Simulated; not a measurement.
# Ca2Hg4, a composed functional: a self-consistent calculation at fixed positions

Program: an electronic-structure code (development build), plane waves with its own PAW datasets. The cell is a known structure type with other elements put in, at an estimated volume. It was generated, and needn't be a real material.

## Input

Lengths are in Å, energies in eV and positions fractional. Keys for the starting density, mixing and convergence are left out.

```yaml
crystal:
  lattice:
    - [4.431438, 0.0, 0.0]
    - [2.215719, -8.051971, 0.0]
    - [0.0, 0.0, -4.351904]
  atoms:
    - { symbol: Ca, position: [0.0974, 0.8052, 0.75] }
    - { symbol: Ca, position: [0.9026, 0.1948, 0.25] }
    - { symbol: Hg, position: [0.4342, 0.1316, 0.75] }
    - { symbol: Hg, position: [0.5658, 0.8684, 0.25] }
    - { symbol: Hg, position: [0.7449, 0.5102, 0.75] }
    - { symbol: Hg, position: [0.2551, 0.4898, 0.25] }
kpoints:
  mp_grid: { grid: [3, 1, 3], shift: [0, 0, 0] }
magnetization:
  spin_polarized: false
scf:
  occupations: { method: fermi_dirac }
hamiltonian:
  pseudopotentials: { kind: paw }
  xc:
    exchange: pbe
    correlation: pbe
    exx: { coeff: 0.121, omega: 0.183 }
basis:
  ecutwfc: 420
```

## Result

The hybrid ran on the mesh above. Its free energy and density were then corrected to a 4×3×4 mesh, by adding the change that a PBE run showed between the two meshes.

- Free energy: -58896.8382 eV per cell, -9816.1397 eV per atom (its zero depends on the PAW datasets)
- Valence electrons: 100
- k-points at the start of the run: 4
- Spin: not polarised

Electrons near each atom are the smooth valence density's integral over a sphere (radii in Å: Ca 1.40, Hg 1.40). The spheres may overlap, only waves up to 11 Å⁻¹ are summed, and the values aren't ionic charges.

| Atom | Electrons |
|---|---|
| Ca 1 | 8.40 |
| Ca 2 | 8.40 |
| Hg 3 | 18.62 |
| Hg 4 | 18.62 |
| Hg 5 | 18.57 |
| Hg 6 | 18.57 |

Long-wave Fourier components of the smooth valence density, as its integral over the cell times exp(-iG·r), in electrons:

| h k l | d, Å | Re | Im |
|---|---|---|---|
| 0 1 0 | 8.052 | -5.87 | 0.00 |
| 1 0 0 | 4.273 | -18.1 | 0.00 |
| 1 1 0 | 4.273 | -18.1 | 0.00 |
| 0 2 0 | 4.026 | 17.0 | 0.00 |
| 0 1 1 | 3.829 | 7.49 | 0.00 |
| 0 1 -1 | 3.829 | -7.49 | 0.00 |
| 1 2 0 | 3.417 | -9.47 | 0.00 |
| 1 -1 0 | 3.417 | -9.49 | 0.00 |
| 1 0 1 | 3.049 | -8.74 | 0.00 |
| 1 0 -1 | 3.049 | 8.74 | 0.00 |
| 1 1 1 | 3.049 | 8.72 | 0.00 |
| 1 1 -1 | 3.049 | -8.72 | 0.00 |
| 0 2 1 | 2.955 | 20.7 | 0.00 |
| 0 2 -1 | 2.955 | -20.7 | 0.00 |

This state isn't known to be the ground state.
